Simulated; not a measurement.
# Br8Pb4, PBE: a self-consistent calculation at fixed positions

Program: an electronic-structure code (development build), plane waves with its own PAW datasets. The cell is strained, with displaced atoms. It was generated, and needn't be a real material.

## Input

Lengths are in Å, energies in eV and positions fractional. Keys for the starting density, mixing and convergence are left out.

```yaml
crystal:
  lattice:
    - [8.138437, 0.070984, 0.124566]
    - [0.084029, 9.421781, 0.190826]
    - [0.07314, 0.094651, 4.847748]
  atoms:
    - { symbol: Br, position: [0.803949, 0.052327, 0.247134] }
    - { symbol: Br, position: [0.167562, 0.895442, 0.769171] }
    - { symbol: Br, position: [0.371393, 0.454999, 0.184783] }
    - { symbol: Br, position: [0.647621, 0.574257, 0.723729] }
    - { symbol: Br, position: [0.482187, 0.82522, 0.251283] }
    - { symbol: Br, position: [0.492543, 0.150249, 0.769515] }
    - { symbol: Br, position: [0.952806, 0.687386, 0.1662] }
    - { symbol: Br, position: [0.019179, 0.331624, 0.718417] }
    - { symbol: Pb, position: [0.318137, 0.107544, 0.183147] }
    - { symbol: Pb, position: [0.733943, 0.872146, 0.824295] }
    - { symbol: Pb, position: [0.794781, 0.395815, 0.271187] }
    - { symbol: Pb, position: [0.213446, 0.51501, 0.744641] }
kpoints:
  mp_grid: { grid: [3, 2, 4], shift: [0.5, 0.0, 0.0] }
magnetization:
  spin_polarized: false
scf:
  occupations: { method: fermi_dirac }
  lower_state_search: "off"
hamiltonian:
  pseudopotentials: { kind: paw }
  xc: pbe
basis:
  ecutwfc: 420
```

## Result

- Free energy: -69898.2149 eV per cell, -5824.8512 eV per atom (its zero depends on the PAW datasets)
- Energy extrapolated to zero smearing: -69898.2146 eV per cell
- Valence electrons: 112
- k-points at the start of the run: 14
- Spin: not polarised

Electrons near each atom are the smooth valence density's integral over a sphere (radii in Å: Br 1.40, Pb 1.40). The spheres may overlap, only waves up to 11 Å⁻¹ are summed, and the values aren't ionic charges.

| Atom | Electrons |
|---|---|
| Br 1 | 6.09 |
| Br 2 | 6.03 |
| Br 3 | 6.15 |
| Br 4 | 6.07 |
| Br 5 | 6.06 |
| Br 6 | 6.20 |
| Br 7 | 6.03 |
| Br 8 | 6.25 |
| Pb 9 | 11.92 |
| Pb 10 | 11.83 |
| Pb 11 | 11.76 |
| Pb 12 | 12.08 |

Long-wave Fourier components of the smooth valence density, as the integral over the cell of the density times exp(-iG·r), in electrons:

| h k l | d, Å | Re | Im |
|---|---|---|---|
| 0 1 0 | 9.415 | -3.50 | -1.35 |
| 1 0 0 | 8.135 | -3.29 | 1.86 |
| 1 1 0 | 6.207 | -16.8 | 3.28 |
| 1 -1 0 | 6.105 | -2.34 | 1.54 |
| 0 0 1 | 4.843 | 11.2 | 0.77 |
| 0 2 0 | 4.708 | 16.7 | 8.63 |
| 0 1 1 | 4.378 | -4.16 | -0.58 |
| 0 1 -1 | 4.239 | 17.7 | 7.07 |
| 1 0 1 | 4.217 | 2.74 | 2.25 |
| 1 0 -1 | 4.108 | -7.18 | -5.43 |
| 1 2 0 | 4.104 | -17.8 | 0.51 |
| 2 0 0 | 4.067 | -22.9 | 8.03 |
| 1 -2 0 | 4.045 | 14.6 | -15.4 |
| 1 1 1 | 3.912 | -22.3 | 1.98 |

This state isn't known to be the ground state.
